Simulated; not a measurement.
# Sb2Te4SnAs, a composed functional: a self-consistent calculation at fixed positions

Program: an electronic-structure code (development build), plane waves with its own PAW datasets. The cell is a crystal's, with a point defect. It was generated, and needn't be a real material.

## Input

Lengths are in Å, energies in eV and positions fractional. Keys for the starting density, mixing and convergence are left out.

```yaml
crystal:
  lattice:
    - [4.512412, -0.019792, 0.00142]
    - [-2.273347, 3.911985, 0.007681]
    - [-2.257339, 1.341841, 14.461079]
  atoms:
    - { symbol: Sb, position: [0.431643, 0.556143, 0.303668] }
    - { symbol: Sb, position: [0.56332, 0.417473, 0.711148] }
    - { symbol: Te, position: [0.111019, 0.831409, 0.438084] }
    - { symbol: Te, position: [0.838333, 0.160975, 0.567355] }
    - { symbol: Sn, position: [0.016421, 0.011123, 0.996291] }
    - { symbol: Te, position: [0.302112, 0.74067, 0.85042] }
    - { symbol: Te, position: [0.707979, 0.297483, 0.142797] }
    - { symbol: As, position: [0.718196, 0.109768, 0.36565] }
kpoints:
  mp_grid: { grid: [5, 5, 2], shift: [0.5, 0.5, 0.5] }
magnetization:
  spin_polarized: false
scf:
  occupations: { method: fermi_dirac }
  lower_state_search: "off"
hamiltonian:
  pseudopotentials: { kind: paw }
  xc: { exchange: r2scan, correlation: pbe }
basis:
  ecutwfc: 500
```

## Result

- Free energy: -51873.8707 eV per cell, -6484.2338 eV per atom (its zero depends on the PAW datasets)
- Energy extrapolated to zero smearing: -51873.8090 eV per cell
- Valence electrons: 123
- k-points at the start of the run: 25
- Spin: not polarised

Electrons near each atom are the smooth valence density's integral over a sphere (radii in Å: Sb 1.40, Te 1.40, Sn 1.40, As 1.40). The spheres may overlap, only waves up to 11 Å⁻¹ are summed, and the values aren't ionic charges.

| Atom | Electrons |
|---|---|
| Sb 1 | 13.06 |
| Sb 2 | 12.75 |
| Te 3 | 14.14 |
| Te 4 | 13.98 |
| Sn 5 | 11.89 |
| Te 6 | 13.98 |
| Te 7 | 13.98 |
| As 8 | 14.27 |

Long-wave Fourier components of the smooth valence density, as its integral over the cell times exp(-iG·r), in electrons:

| h k l | d, Å | Re | Im |
|---|---|---|---|
| 0 0 1 | 14.459 | -14.2 | -9.38 |
| 0 0 2 | 7.229 | 0.66 | 15.2 |
| 0 0 3 | 4.820 | 6.77 | -9.94 |
| 1 -1 -1 | 3.906 | 1.93 | -9.70 |
| 0 1 0 | 3.885 | 7.07 | -8.89 |
| 1 0 0 | 3.877 | -3.91 | 12.6 |
| 1 -1 0 | 3.858 | -12.5 | 3.33 |
| 0 1 1 | 3.843 | -10.7 | 0.33 |
| 1 0 -1 | 3.829 | -11.6 | -9.64 |
| 1 -1 -2 | 3.689 | 9.84 | 4.32 |
| 0 1 -1 | 3.667 | 3.02 | 7.15 |
| 1 0 1 | 3.666 | 9.88 | -9.14 |
| 0 0 4 | 3.615 | -13.7 | -4.82 |
| 1 -1 1 | 3.571 | 9.59 | -1.87 |

This state isn't known to be the ground state.
